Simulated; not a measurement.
# Mn2Sb2, PBE +U: a self-consistent calculation at fixed positions

Program: an electronic-structure code (development build), plane waves with its own PAW datasets. The cell is a known structure type with other elements put in, at an estimated volume. It was generated, and needn't be a real material.

## Input

Lengths are in Å, energies in eV and positions fractional. Keys for the starting density, mixing and convergence are left out.

```yaml
crystal:
  lattice:
    - [5.57025871, 2.78512936, 2.78512936]
    - [2.78512936, 5.57025871, 2.78512936]
    - [2.78512936, 2.78512936, 5.57025871]
  atoms:
    - { symbol: Mn, position: [0.0, 0.0, 0.0], spin: 4.0 }
    - { symbol: Mn, position: [0.5, 0.5, 0.5], spin: 4.0 }
    - { symbol: Sb, position: [0.25, 0.25, 0.25] }
    - { symbol: Sb, position: [0.75, 0.75, 0.75] }
kpoints:
  mp_grid: { grid: [5, 5, 5], shift: [0.0, 0.0, 0.0] }
magnetization:
  spin_polarized: true
scf:
  occupations: { method: fermi_dirac, width: 0.0405 }
hamiltonian:
  pseudopotentials: { kind: paw }
  xc: pbe
  hubbard:
    projectors: all-electron-ortho-atomic
    sites: [{ species: Mn, l: d, u_eff: 3.72 }]
basis:
  ecutwfc: 420
```

## Result

- Free energy: -20763.4016 eV per cell, -5190.8504 eV per atom (its zero depends on the PAW datasets)
- Energy extrapolated to zero smearing: -20763.3971 eV per cell
- Valence electrons: 60
- k-points at the start of the run: 19
- Spin: collinear
- Total spin moment of the cell: about 8.1 μB

Electrons near each atom are the smooth valence density's integral over a sphere (radii in Å: Mn 1.40, Sb 1.40). The spheres may overlap, only waves up to 11 Å⁻¹ are summed, and the values aren't ionic charges. The spin moments are the program's own, from other spheres that don't overlap.

| Atom | Electrons | Spin moment, μB |
|---|---|---|
| Mn 1 | 14.07 | 4.23 |
| Mn 2 | 14.07 | 4.23 |
| Sb 3 | 13.26 | -0.22 |
| Sb 4 | 13.26 | -0.22 |

Long-wave Fourier components of the smooth valence density, as its integral over the cell times exp(-iG·r), in electrons:

| h k l | d, Å | Re | Im |
|---|---|---|---|
| 2 2 2 | 3.216 | 2.63 | 0.00 |
| 0 1 1 | 3.216 | 2.64 | 0.00 |
| 1 0 1 | 3.216 | 2.64 | 0.00 |
| 1 1 0 | 3.216 | 2.64 | 0.00 |
| 1 2 1 | 2.785 | 36.3 | 0.00 |
| 2 1 1 | 2.785 | 36.3 | 0.00 |
| 1 1 2 | 2.785 | 36.3 | 0.00 |
| 3 2 3 | 1.969 | 26.3 | 0.00 |
| 2 3 3 | 1.969 | 26.3 | 0.00 |
| 3 3 2 | 1.969 | 26.3 | 0.00 |
| 0 1 -1 | 1.969 | 26.2 | 0.00 |
| 1 0 -1 | 1.969 | 26.2 | 0.00 |
| 1 -1 0 | 1.969 | 26.2 | 0.00 |
| 3 3 4 | 1.679 | 3.14 | 0.00 |

This state isn't known to be the ground state.
